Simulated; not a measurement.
# ISr2N, PBE: a self-consistent calculation at fixed positions

Program: an electronic-structure code (development build), plane waves with its own PAW datasets. The cell is disordered. It was generated, and needn't be a real material.

## Input

Lengths are in Å, energies in eV and positions fractional. Keys for the starting density, mixing and convergence are left out.

```yaml
crystal:
  lattice:
    - [4.874344, 0.656901, -0.132216]
    - [1.293033, 4.627987, 0.15539]
    - [0.659122, -0.030267, 5.372738]
  atoms:
    - { symbol: I, position: [0.948635, 0.162751, 0.871219] }
    - { symbol: Sr, position: [0.520512, 0.935774, 0.169919] }
    - { symbol: Sr, position: [0.136074, 0.591414, 0.529421] }
    - { symbol: "N", position: [0.099514, 0.537443, 0.0353] }
kpoints:
  mp_grid: { grid: [4, 4, 4], shift: [0.0, 0.5, 0.5] }
magnetization:
  spin_polarized: false
scf:
  occupations: { method: fermi_dirac }
  lower_state_search: "off"
hamiltonian:
  pseudopotentials: { kind: paw }
  xc: pbe
basis:
  ecutwfc: 420
```

## Result

- Free energy: -14984.9184 eV per cell, -3746.2296 eV per atom (its zero depends on the PAW datasets)
- Energy extrapolated to zero smearing: -14984.8801 eV per cell
- Valence electrons: 42
- k-points at the start of the run: 32
- Spin: not polarised

Electrons near each atom are the smooth valence density's integral over a sphere (radii in Å: I 1.40, Sr 1.40, N 1.02). The spheres may overlap, only waves up to 11 Å⁻¹ are summed, and the values aren't ionic charges.

| Atom | Electrons |
|---|---|
| I 1 | 15.15 |
| Sr 2 | 8.07 |
| Sr 3 | 8.10 |
| N 4 | 4.53 |

Long-wave Fourier components of the smooth valence density, as its integral over the cell times exp(-iG·r), in electrons:

| h k l | d, Å | Re | Im |
|---|---|---|---|
| 0 0 1 | 5.388 | 10.6 | 4.18 |
| 1 0 0 | 4.509 | 13.9 | -2.53 |
| 0 1 0 | 4.417 | 3.01 | -3.96 |
| 1 1 0 | 4.043 | -0.03 | -0.27 |
| 1 0 1 | 3.595 | 2.59 | 17.4 |
| 0 1 1 | 3.458 | 15.7 | -7.58 |
| 1 1 1 | 3.385 | 5.39 | 3.21 |
| 0 1 -1 | 3.375 | -1.25 | -7.50 |
| 1 0 -1 | 3.335 | 6.01 | -7.60 |
| 1 1 -1 | 3.101 | -1.74 | -17.5 |
| 0 0 2 | 2.694 | 3.77 | 2.76 |
| 1 -1 0 | 2.675 | -8.11 | 13.1 |
| 2 1 0 | 2.429 | 13.1 | 2.80 |
| 1 -1 1 | 2.426 | -3.38 | 10.2 |

This state isn't known to be the ground state.
